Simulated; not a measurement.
# Se2CrCu, PBE0: a self-consistent calculation at fixed positions

Program: an electronic-structure code (development build), plane waves with its own PAW datasets. The cell is strained, with displaced atoms. It was generated, and needn't be a real material.

## Input

Lengths are in Å, energies in eV and positions fractional. Keys for the starting density, mixing and convergence are left out.

```yaml
crystal:
  lattice:
    - [3.719162, 0.019836, 0.001463]
    - [-1.842402, 3.234962, 0.023281]
    - [-1.851275, 1.120579, 6.48282]
  atoms:
    - { symbol: Se, position: [0.960923, 0.940325, 0.026064] }
    - { symbol: Se, position: [0.152692, 0.893729, 0.438044] }
    - { symbol: Cr, position: [0.701584, 0.229202, 0.181563], spin: 3.0 }
    - { symbol: Cu, position: [0.284461, 0.767673, 0.789131], spin: 1.0 }
kpoints:
  mp_grid: { grid: [3, 3, 2], shift: [0, 0, 0] }
magnetization:
  spin_polarized: true
scf:
  occupations: { method: fermi_dirac }
  lower_state_search: full
hamiltonian:
  pseudopotentials: { kind: paw }
  xc: pbe0
basis:
  ecutwfc: 420
```

## Result

The hybrid ran on the mesh above. Its free energy and density were then corrected to a 6×6×3 mesh, by adding the change that a PBE run showed between the two meshes.

- Free energy: -20942.3800 eV per cell, -5235.5950 eV per atom (its zero depends on the PAW datasets)
- Valence electrons: 65
- Spin: collinear
- Total spin moment of the cell: about 3.0 μB

Electrons near each atom are the smooth valence density's integral over a sphere (radii in Å: Se 1.40, Cr 1.40, Cu 1.40). The spheres may overlap, only waves up to 11 Å⁻¹ are summed, and the values aren't ionic charges. The spin moments are the program's own, from other spheres that don't overlap.

| Atom | Electrons | Spin moment, μB |
|---|---|---|
| Se 1 | 15.44 | -0.15 |
| Se 2 | 15.11 | -0.27 |
| Cr 3 | 13.41 | 3.17 |
| Cu 4 | 18.47 | -0.04 |

Long-wave Fourier components of the smooth valence density, as its integral over the cell times exp(-iG·r), in electrons:

| h k l | d, Å | Re | Im |
|---|---|---|---|
| 0 0 1 | 6.475 | 10.4 | -2.08 |
| 0 0 2 | 3.237 | -0.78 | 4.01 |
| 1 0 0 | 3.201 | 11.3 | -11.8 |
| 0 1 0 | 3.192 | 22.4 | 16.4 |
| 1 -1 -1 | 3.172 | 11.6 | 15.9 |
| 0 1 1 | 3.091 | -16.5 | -7.20 |
| 1 0 -1 | 3.067 | -16.5 | 16.0 |
| 1 -1 0 | 3.043 | -13.7 | -12.4 |
| 1 0 1 | 2.706 | 20.5 | 5.95 |
| 1 -1 -2 | 2.687 | 22.0 | -5.09 |
| 0 1 -1 | 2.679 | 21.0 | 1.69 |
| 0 1 2 | 2.509 | -3.81 | 3.40 |
| 1 0 -2 | 2.479 | -1.56 | 1.74 |
| 1 -1 1 | 2.467 | -3.22 | 0.39 |

This state isn't known to be the ground state.
